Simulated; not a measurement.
# CoBr2, r2SCAN: a self-consistent calculation at fixed positions

Program: an electronic-structure code (development build), plane waves with its own PAW datasets. The cell is a known structure type with other elements put in, at an estimated volume. It was generated, and needn't be a real material.

## Input

Lengths are in Å, energies in eV and positions fractional. Keys for the starting density, mixing and convergence are left out.

```yaml
crystal:
  lattice:
    - [3.810649, 0.0, 0.0]
    - [-1.905324, 3.300121, 0.0]
    - [0.0, 0.0, 6.286762]
  atoms:
    - { symbol: Co, position: [0.0, 0.0, 0.0] }
    - { symbol: Br, position: [0.33333, 0.66667, 0.25] }
    - { symbol: Br, position: [0.66667, 0.33333, 0.75] }
kpoints:
  mp_grid: { grid: [5, 5, 3], shift: [0.0, 0.0, 0.5] }
magnetization:
  spin_polarized: false
scf:
  occupations: { method: fermi_dirac }
  lower_state_search: "off"
hamiltonian:
  pseudopotentials: { kind: paw }
  xc: r2scan
basis:
  ecutwfc: 500
```

## Result

- Free energy: -10717.3826 eV per cell, -3572.4609 eV per atom (its zero depends on the PAW datasets)
- Energy extrapolated to zero smearing: -10717.2902 eV per cell
- Valence electrons: 31
- k-points at the start of the run: 12
- Spin: not polarised

Electrons near each atom are the smooth valence density's integral over a sphere (radii in Å: Co 1.39, Br 1.40). The spheres may overlap, only waves up to 11 Å⁻¹ are summed, and the values aren't ionic charges.

| Atom | Electrons |
|---|---|
| Co 1 | 15.94 |
| Br 2 | 6.02 |
| Br 3 | 6.02 |

Long-wave Fourier components of the smooth valence density, as its integral over the cell times exp(-iG·r), in electrons:

| h k l | d, Å | Re | Im |
|---|---|---|---|
| 0 0 1 | 6.287 | 15.6 | 0.00 |
| 1 0 0 | 3.300 | 9.73 | 0.00 |
| 0 1 0 | 3.300 | 9.73 | 0.00 |
| 1 -1 0 | 3.300 | 9.73 | 0.00 |
| 0 0 2 | 3.143 | 6.65 | 0.00 |
| 0 1 1 | 2.922 | 17.0 | 0.00 |
| 0 1 -1 | 2.922 | 7.66 | 0.00 |
| 1 0 1 | 2.922 | 7.66 | 0.00 |
| 1 0 -1 | 2.922 | 17.0 | 0.00 |
| 1 -1 1 | 2.922 | 17.0 | 0.00 |
| 1 -1 -1 | 2.922 | 7.66 | 0.00 |
| 1 0 2 | 2.276 | 12.0 | 0.00 |
| 1 0 -2 | 2.276 | 12.0 | 0.00 |
| 0 1 2 | 2.276 | 12.0 | 0.00 |

This state isn't known to be the ground state.
